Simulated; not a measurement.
# Li2P2H4O4, r2SCAN: a self-consistent calculation at fixed positions

Program: an electronic-structure code (development build), plane waves with its own PAW datasets. The cell is strained, with displaced atoms. It was generated, and needn't be a real material.

## Input

Lengths are in Å, energies in eV and positions fractional. Keys for the starting density, mixing and convergence are left out.

```yaml
crystal:
  lattice:
    - [-0.284146, 5.382782, 0.010159]
    - [4.851159, -2.941677, 0.022627]
    - [2.026956, -0.121574, -6.322396]
  atoms:
    - { symbol: Li, position: [0.236945, 0.990772, 0.015861] }
    - { symbol: Li, position: [0.779046, 0.002247, 0.996109] }
    - { symbol: P, position: [0.803851, 0.610081, 0.727181] }
    - { symbol: P, position: [0.163823, 0.375177, 0.277131] }
    - { symbol: H, position: [0.665579, 0.720967, 0.566327] }
    - { symbol: H, position: [0.948379, 0.269, 0.410123] }
    - { symbol: H, position: [0.354507, 0.314624, 0.421401] }
    - { symbol: H, position: [0.028013, 0.690094, 0.582153] }
    - { symbol: O, position: [0.913848, 0.830511, 0.867546] }
    - { symbol: O, position: [0.08043, 0.154005, 0.131367] }
    - { symbol: O, position: [0.635565, 0.288522, 0.860987] }
    - { symbol: O, position: [0.387274, 0.741676, 0.142437] }
kpoints:
  mp_grid: { grid: [4, 4, 3], shift: [0.5, 0.5, 0.0] }
magnetization:
  spin_polarized: false
scf:
  occupations: { method: methfessel_paxton, width: 0.0216 }
  lower_state_search: "off"
hamiltonian:
  pseudopotentials: { kind: paw }
  xc: r2scan
basis:
  ecutwfc: 500
```

## Result

- Free energy: -4271.5650 eV per cell, -355.9637 eV per atom (its zero depends on the PAW datasets)
- Energy extrapolated to zero smearing: -4271.5650 eV per cell
- Valence electrons: 44
- k-points at the start of the run: 24
- Spin: not polarised

Electrons near each atom are the smooth valence density's integral over a sphere (radii in Å: Li 1.40, P 1.39, H 0.66, O 0.95). The spheres may overlap, only waves up to 11 Å⁻¹ are summed, and the values aren't ionic charges.

| Atom | Electrons |
|---|---|
| Li 1 | 3.96 |
| Li 2 | 4.31 |
| P 3 | 7.42 |
| P 4 | 6.46 |
| H 5 | 0.73 |
| H 6 | 0.93 |
| H 7 | 0.72 |
| H 8 | 0.83 |
| O 9 | 5.86 |
| O 10 | 5.82 |
| O 11 | 5.91 |
| O 12 | 5.73 |

Long-wave Fourier components of the smooth valence density, as its integral over the cell times exp(-iG·r), in electrons:

| h k l | d, Å | Re | Im |
|---|---|---|---|
| 0 0 1 | 6.334 | 15.8 | -0.30 |
| 1 -1 0 | 4.815 | 6.40 | -0.29 |
| 0 1 0 | 4.476 | 3.57 | 0.41 |
| 1 0 0 | 4.410 | 5.33 | 1.08 |
| 0 1 1 | 4.311 | 4.97 | -1.16 |
| 1 -1 -1 | 4.179 | -13.8 | -0.80 |
| 1 0 1 | 3.889 | -13.3 | 0.41 |
| 1 -1 1 | 3.561 | 15.7 | -0.29 |
| 1 0 -1 | 3.398 | 14.1 | 0.21 |
| 0 1 -1 | 3.230 | 9.97 | 1.47 |
| 0 0 2 | 3.167 | -0.67 | -0.06 |
| 0 1 2 | 3.050 | 9.40 | -1.48 |
| 1 -1 -2 | 2.872 | -8.48 | -0.14 |
| 1 -2 -1 | 2.798 | -1.40 | 0.36 |

This state isn't known to be the ground state.
